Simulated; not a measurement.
# Se2Sc2, r2SCAN: a self-consistent calculation at fixed positions

Program: an electronic-structure code (development build), plane waves with its own PAW datasets. The cell is a known structure type with other elements put in, at an estimated volume, with no exact symmetry. It was generated, and needn't be a real material.

## Input

Lengths are in Å, energies in eV and positions fractional. Keys for the starting density, mixing and convergence are left out.

```yaml
crystal:
  lattice:
    - [-2.62375152, -0.01226701, 2.62321355]
    - [2.60418724, 0.04587, 2.60364927]
    - [0.058138, 5.36852545, 0.033603]
  atoms:
    - { symbol: Se, position: [0.006111, 0.049319, 0.488953] }
    - { symbol: Se, position: [0.518021, 0.578345, 0.982673] }
    - { symbol: Sc, position: [0.96267, 0.030972, 0.023198] }
    - { symbol: Sc, position: [0.532024, 0.494937, 0.492246] }
kpoints:
  mp_grid: { grid: [5, 5, 4], shift: [0.5, 0.5, 0.5] }
magnetization:
  spin_polarized: false
scf:
  occupations: { method: fermi_dirac, width: 0.0169 }
  lower_state_search: "off"
hamiltonian:
  pseudopotentials: { kind: paw }
  xc: r2scan
basis:
  ecutwfc: 500
```

## Result

- Free energy: -15243.5993 eV per cell, -3810.8998 eV per atom (its zero depends on the PAW datasets)
- Energy extrapolated to zero smearing: -15243.5981 eV per cell
- Valence electrons: 54
- k-points at the start of the run: 50
- Spin: not polarised

Electrons near each atom are the smooth valence density's integral over a sphere (radii in Å: Se 1.40, Sc 1.40). The spheres may overlap, only waves up to 11 Å⁻¹ are summed, and the values aren't ionic charges.

| Atom | Electrons |
|---|---|
| Se 1 | 15.51 |
| Se 2 | 15.50 |
| Sc 3 | 9.85 |
| Sc 4 | 9.82 |

Long-wave Fourier components of the smooth valence density, as the integral over the cell of the density times exp(-iG·r), in electrons:

| h k l | d, Å | Re | Im |
|---|---|---|---|
| 0 0 1 | 5.367 | -0.13 | -1.21 |
| 1 0 0 | 3.710 | 0.01 | 4.19 |
| 0 1 0 | 3.682 | 0.75 | 0.38 |
| 0 1 1 | 3.071 | -8.57 | 5.21 |
| 1 0 -1 | 3.061 | -9.62 | 4.49 |
| 1 0 1 | 3.043 | -9.36 | -0.71 |
| 0 1 -1 | 3.002 | -6.49 | 9.92 |
| 0 0 2 | 2.684 | 31.1 | 2.47 |
| 1 -1 0 | 2.613 | 29.3 | 7.35 |
| 1 1 0 | 2.613 | 28.5 | -9.71 |
| 1 -1 -1 | 2.370 | -0.73 | 4.79 |
| 1 1 1 | 2.361 | -0.78 | -1.77 |
| 1 1 -1 | 2.338 | -1.41 | -0.23 |
| 1 -1 1 | 2.330 | -0.63 | 3.48 |

This state isn't known to be the ground state.
